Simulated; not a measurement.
# ThSi2Pt2, a composed functional: a self-consistent calculation at fixed positions

Program: an electronic-structure code (development build), plane waves with its own PAW datasets. The cell is a known structure type with other elements put in, at an estimated volume. It was generated, and needn't be a real material.

## Input

Lengths are in Å, energies in eV and positions fractional. Keys for the starting density, mixing and convergence are left out.

```yaml
crystal:
  lattice:
    - [0.0, 4.248281, 0.0]
    - [4.248281, 0.0, 0.0]
    - [2.12414, 2.12414, -5.035322]
  atoms:
    - { symbol: Th, position: [0.0, 0.0, 0.0] }
    - { symbol: Si, position: [0.375, 0.375, 0.25] }
    - { symbol: Si, position: [0.625, 0.625, 0.75] }
    - { symbol: Pt, position: [0.75, 0.25, 0.5] }
    - { symbol: Pt, position: [0.25, 0.75, 0.5] }
kpoints:
  mp_grid: { grid: [5, 5, 4], shift: [0.5, 0.5, 0.0] }
magnetization:
  spin_polarized: false
scf:
  occupations: { method: gaussian, width: 0.0142 }
  lower_state_search: "off"
hamiltonian:
  pseudopotentials: { kind: paw }
  xc: { exchange: { rpw86: 0.52, b88: 0.48 }, correlation: pbe }
basis:
  ecutwfc: 420
```

## Result

- Free energy: -39765.8769 eV per cell, -7953.1754 eV per atom (its zero depends on the PAW datasets)
- Energy extrapolated to zero smearing: -39765.8767 eV per cell
- Valence electrons: 56
- k-points at the start of the run: 33
- Spin: not polarised

Electrons near each atom are the smooth valence density's integral over a sphere (radii in Å: Th 1.40, Si 1.40, Pt 1.40). The spheres may overlap, only waves up to 11 Å⁻¹ are summed, and the values aren't ionic charges.

| Atom | Electrons |
|---|---|
| Th 1 | 8.50 |
| Si 2 | 3.77 |
| Si 3 | 3.77 |
| Pt 4 | 17.24 |
| Pt 5 | 17.24 |

Long-wave Fourier components of the smooth valence density, as its integral over the cell times exp(-iG·r), in electrons:

| h k l | d, Å | Re | Im |
|---|---|---|---|
| 0 0 1 | 5.035 | -22.0 | 0.00 |
| 0 1 0 | 3.914 | 3.17 | 0.00 |
| 0 1 1 | 3.914 | 3.17 | 0.00 |
| 1 0 0 | 3.914 | 3.17 | 0.00 |
| 1 0 1 | 3.914 | 3.17 | 0.00 |
| 1 1 1 | 3.004 | -15.9 | 0.00 |
| 1 -1 0 | 3.004 | -15.9 | 0.00 |
| 0 1 2 | 2.634 | 3.70 | 0.00 |
| 0 1 -1 | 2.634 | 3.71 | 0.00 |
| 1 0 2 | 2.634 | 3.70 | 0.00 |
| 1 0 -1 | 2.634 | 3.71 | 0.00 |
| 1 1 0 | 2.580 | 21.1 | 0.00 |
| 1 1 2 | 2.580 | 21.1 | 0.00 |
| 1 -1 1 | 2.580 | 21.1 | 0.00 |

This state isn't known to be the ground state.
